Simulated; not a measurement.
# O6PtNa2H6, r2SCAN: a self-consistent calculation at fixed positions

Program: an electronic-structure code (development build), plane waves with its own PAW datasets. The cell is strained, with displaced atoms. It was generated, and needn't be a real material.

## Input

Lengths are in Å, energies in eV and positions fractional. Keys for the starting density, mixing and convergence are left out.

```yaml
crystal:
  lattice:
    - [2.780677, 5.053684, 0.036125]
    - [-3.122914, 5.251275, 0.05338]
    - [-0.01407, 0.04214, 4.657492]
  atoms:
    - { symbol: O, position: [0.294651, 0.728274, 0.255343] }
    - { symbol: O, position: [0.973157, 0.299234, 0.253527] }
    - { symbol: O, position: [0.7286, 0.976422, 0.255045] }
    - { symbol: O, position: [0.701148, 0.274836, 0.742602] }
    - { symbol: O, position: [0.022478, 0.705058, 0.747365] }
    - { symbol: O, position: [0.272072, 0.022012, 0.744682] }
    - { symbol: Pt, position: [0.994942, 0.006807, 0.003232] }
    - { symbol: Na, position: [0.334841, 0.333234, 0.004875] }
    - { symbol: Na, position: [0.67007, 0.66395, 0.002722] }
    - { symbol: H, position: [0.34701, 0.800301, 0.400395] }
    - { symbol: H, position: [0.854794, 0.343281, 0.401837] }
    - { symbol: H, position: [0.800655, 0.854478, 0.406321] }
    - { symbol: H, position: [0.658317, 0.195275, 0.594491] }
    - { symbol: H, position: [0.150314, 0.650819, 0.592596] }
    - { symbol: H, position: [0.197612, 0.152294, 0.596227] }
kpoints:
  mp_grid: { grid: [4, 4, 4], shift: [0.5, 0.5, 0.0] }
magnetization:
  spin_polarized: false
scf:
  occupations: { method: gaussian, width: 0.0803 }
  lower_state_search: "off"
hamiltonian:
  pseudopotentials: { kind: paw }
  xc: r2scan
basis:
  ecutwfc: 500
```

## Result

- Free energy: -19022.5916 eV per cell, -1268.1728 eV per atom (its zero depends on the PAW datasets)
- Energy extrapolated to zero smearing: -19022.5916 eV per cell
- Valence electrons: 78
- k-points at the start of the run: 32
- Spin: not polarised

Electrons near each atom are the smooth valence density's integral over a sphere (radii in Å: O 0.95, Pt 1.40, Na 1.40, H 0.66). The spheres may overlap, only waves up to 11 Å⁻¹ are summed, and the values aren't ionic charges.

| Atom | Electrons |
|---|---|
| O 1 | 5.87 |
| O 2 | 5.90 |
| O 3 | 5.90 |
| O 4 | 5.87 |
| O 5 | 5.83 |
| O 6 | 5.86 |
| Pt 7 | 17.16 |
| Na 8 | 8.36 |
| Na 9 | 8.38 |
| H 10 | 1.12 |
| H 11 | 1.23 |
| H 12 | 1.11 |
| H 13 | 1.09 |
| H 14 | 1.08 |
| H 15 | 1.06 |

Long-wave Fourier components of the smooth valence density, as its integral over the cell times exp(-iG·r), in electrons:

| h k l | d, Å | Re | Im |
|---|---|---|---|
| 0 1 0 | 5.267 | 13.5 | -0.61 |
| 1 1 0 | 5.143 | 13.7 | -0.07 |
| 1 0 0 | 4.973 | 13.5 | 0.69 |
| 0 0 1 | 4.657 | 25.1 | -0.67 |
| 0 1 1 | 3.512 | 6.47 | -0.52 |
| 1 1 1 | 3.482 | 1.94 | -0.18 |
| 0 1 -1 | 3.466 | 1.91 | -0.43 |
| 1 1 -1 | 3.422 | 6.41 | -0.01 |
| 1 0 1 | 3.406 | 6.73 | 0.22 |
| 1 0 -1 | 3.392 | 2.01 | 0.61 |
| 1 2 0 | 3.053 | 11.1 | -0.44 |
| 1 -1 0 | 2.947 | 10.7 | 0.26 |
| 2 1 0 | 2.882 | 10.6 | -0.15 |
| 0 2 0 | 2.634 | -4.81 | -0.53 |

This state isn't known to be the ground state.
